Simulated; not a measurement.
# Cl6Cs2Ag2, PBE: a self-consistent calculation at fixed positions

Program: an electronic-structure code (development build), plane waves with its own PAW datasets. The cell is strained, with displaced atoms. It was generated, and needn't be a real material.

## Input

Lengths are in Å, energies in eV and positions fractional. Keys for the starting density, mixing and convergence are left out.

```yaml
crystal:
  lattice:
    - [0.120555, 7.404349, 0.097924]
    - [7.266816, 0.120555, 0.086805]
    - [3.628638, 3.689073, -5.208653]
  atoms:
    - { symbol: Cl, position: [0.207975, 0.232803, 0.999761] }
    - { symbol: Cl, position: [0.22659, 0.769035, 0.031916] }
    - { symbol: Cl, position: [0.797226, 0.761138, 0.011176] }
    - { symbol: Cl, position: [0.789526, 0.209575, 0.998162] }
    - { symbol: Cs, position: [0.788859, 0.257609, 0.480518] }
    - { symbol: Cs, position: [0.237206, 0.730071, 0.513217] }
    - { symbol: Ag, position: [0.523813, 0.514732, 0.975553] }
    - { symbol: Ag, position: [0.987671, 0.99272, 0.998105] }
    - { symbol: Cl, position: [0.312847, 0.296866, 0.408629] }
    - { symbol: Cl, position: [0.68062, 0.706775, 0.574546] }
kpoints:
  mp_grid: { grid: [3, 3, 4], shift: [0.5, 0.0, 0.5] }
magnetization:
  spin_polarized: false
scf:
  occupations: { method: fermi_dirac }
  lower_state_search: "off"
hamiltonian:
  pseudopotentials: { kind: paw }
  xc: pbe
basis:
  ecutwfc: 420
```

## Result

- Free energy: -33009.3665 eV per cell, -3300.9367 eV per atom (its zero depends on the PAW datasets)
- Energy extrapolated to zero smearing: -33009.3542 eV per cell
- Valence electrons: 98
- k-points at the start of the run: 18
- Spin: not polarised

Electrons near each atom are the smooth valence density's integral over a sphere (radii in Å: Cl 1.28, Cs 1.40, Ag 1.40). The spheres may overlap, only waves up to 11 Å⁻¹ are summed, and the values aren't ionic charges.

| Atom | Electrons |
|---|---|
| Cl 1 | 6.18 |
| Cl 2 | 6.21 |
| Cl 3 | 6.32 |
| Cl 4 | 6.36 |
| Cs 5 | 6.69 |
| Cs 6 | 6.69 |
| Ag 7 | 18.23 |
| Ag 8 | 18.46 |
| Cl 9 | 6.26 |
| Cl 10 | 6.37 |

Long-wave Fourier components of the smooth valence density, as its integral over the cell times exp(-iG·r), in electrons:

| h k l | d, Å | Re | Im |
|---|---|---|---|
| 1 0 0 | 6.144 | 3.00 | 3.31 |
| 0 1 0 | 6.058 | -1.24 | 2.48 |
| 1 0 1 | 5.993 | 2.60 | 0.98 |
| 0 1 1 | 5.926 | 1.81 | -0.31 |
| 0 0 1 | 5.298 | 33.0 | 0.48 |
| 1 1 1 | 5.269 | 32.4 | 1.17 |
| 1 -1 0 | 5.101 | 32.3 | 2.18 |
| 1 1 0 | 3.805 | 30.3 | -1.99 |
| 2 0 1 | 3.700 | 29.0 | 2.05 |
| 1 -1 -1 | 3.678 | 30.0 | -3.52 |
| 1 -1 1 | 3.672 | 28.6 | 1.66 |
| 1 1 2 | 3.671 | 28.6 | 1.06 |
| 0 2 1 | 3.631 | 28.7 | 1.72 |
| 1 0 -1 | 3.221 | 9.20 | 4.96 |

This state isn't known to be the ground state.
